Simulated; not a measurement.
# O3AsBi2K2, a composed functional: a self-consistent calculation at fixed positions

Program: an electronic-structure code (development build), plane waves with its own PAW datasets. The cell is a crystal's, with a point defect. It was generated, and needn't be a real material.

## Input

Lengths are in Å, energies in eV and positions fractional. Keys for the starting density, mixing and convergence are left out.

```yaml
crystal:
  lattice:
    - [4.087906, 4.177709, -0.039551]
    - [4.101761, -4.191438, -0.018183]
    - [3.611772, 0.007257, -5.093061]
  atoms:
    - { symbol: O, position: [0.551702, 0.939011, 0.693371] }
    - { symbol: O, position: [0.09365, 0.430102, 0.76853] }
    - { symbol: O, position: [0.430041, 0.064227, 0.31641] }
    - { symbol: As, position: [0.90757, 0.515432, 0.23262] }
    - { symbol: Bi, position: [0.105463, 0.830563, 0.780357] }
    - { symbol: Bi, position: [0.849259, 0.156821, 0.264311] }
    - { symbol: K, position: [0.646213, 0.402679, 0.735894] }
    - { symbol: K, position: [0.386991, 0.607718, 0.238022] }
kpoints:
  mp_grid: { grid: [2, 2, 2], shift: [0, 0, 0] }
magnetization:
  spin_polarized: false
scf:
  occupations: { method: fermi_dirac, width: 0.0234 }
hamiltonian:
  pseudopotentials: { kind: paw }
  xc:
    exchange: hjs_pbesol
    correlation: pbesol
    exx: { coeff: 0.232, omega: 0.242 }
basis:
  ecutwfc: 420
```

## Result

The hybrid ran on the mesh above. Its free energy and density were then corrected to a 4×4×4 mesh, by adding the change that a PBEsol run showed between the two meshes.

- Free energy: -34114.4347 eV per cell, -4264.3043 eV per atom (its zero depends on the PAW datasets)
- Valence electrons: 81
- k-points at the start of the run: 8
- Spin: not polarised

Electrons near each atom are the smooth valence density's integral over a sphere (radii in Å: O 0.95, As 1.40, Bi 1.40, K 1.40). The spheres may overlap, only waves up to 11 Å⁻¹ are summed, and the values aren't ionic charges.

| Atom | Electrons |
|---|---|
| O 1 | 5.52 |
| O 2 | 5.50 |
| O 3 | 5.48 |
| As 4 | 15.10 |
| Bi 5 | 12.72 |
| Bi 6 | 13.17 |
| K 7 | 7.93 |
| K 8 | 7.91 |

Long-wave Fourier components of the smooth valence density, as its integral over the cell times exp(-iG·r), in electrons:

| h k l | d, Å | Re | Im |
|---|---|---|---|
| 0 1 0 | 5.220 | -7.00 | -0.44 |
| 1 0 0 | 5.191 | 11.3 | 6.67 |
| 0 0 1 | 5.067 | -1.14 | -7.35 |
| 1 0 1 | 4.931 | 18.8 | -5.34 |
| 0 1 1 | 4.926 | -16.3 | 10.1 |
| 1 -1 0 | 4.184 | -23.6 | -4.12 |
| 1 1 1 | 4.079 | -5.38 | 4.63 |
| 1 1 0 | 3.323 | 3.18 | -3.20 |
| 1 -1 1 | 3.235 | 11.2 | 4.94 |
| 1 -1 -1 | 3.218 | -8.44 | -7.55 |
| 1 1 2 | 3.049 | -7.44 | 6.12 |
| 0 1 -1 | 3.014 | 3.19 | -2.92 |
| 1 0 -1 | 3.002 | -3.37 | 1.27 |
| 0 2 1 | 2.925 | -35.4 | -5.66 |

This state isn't known to be the ground state.
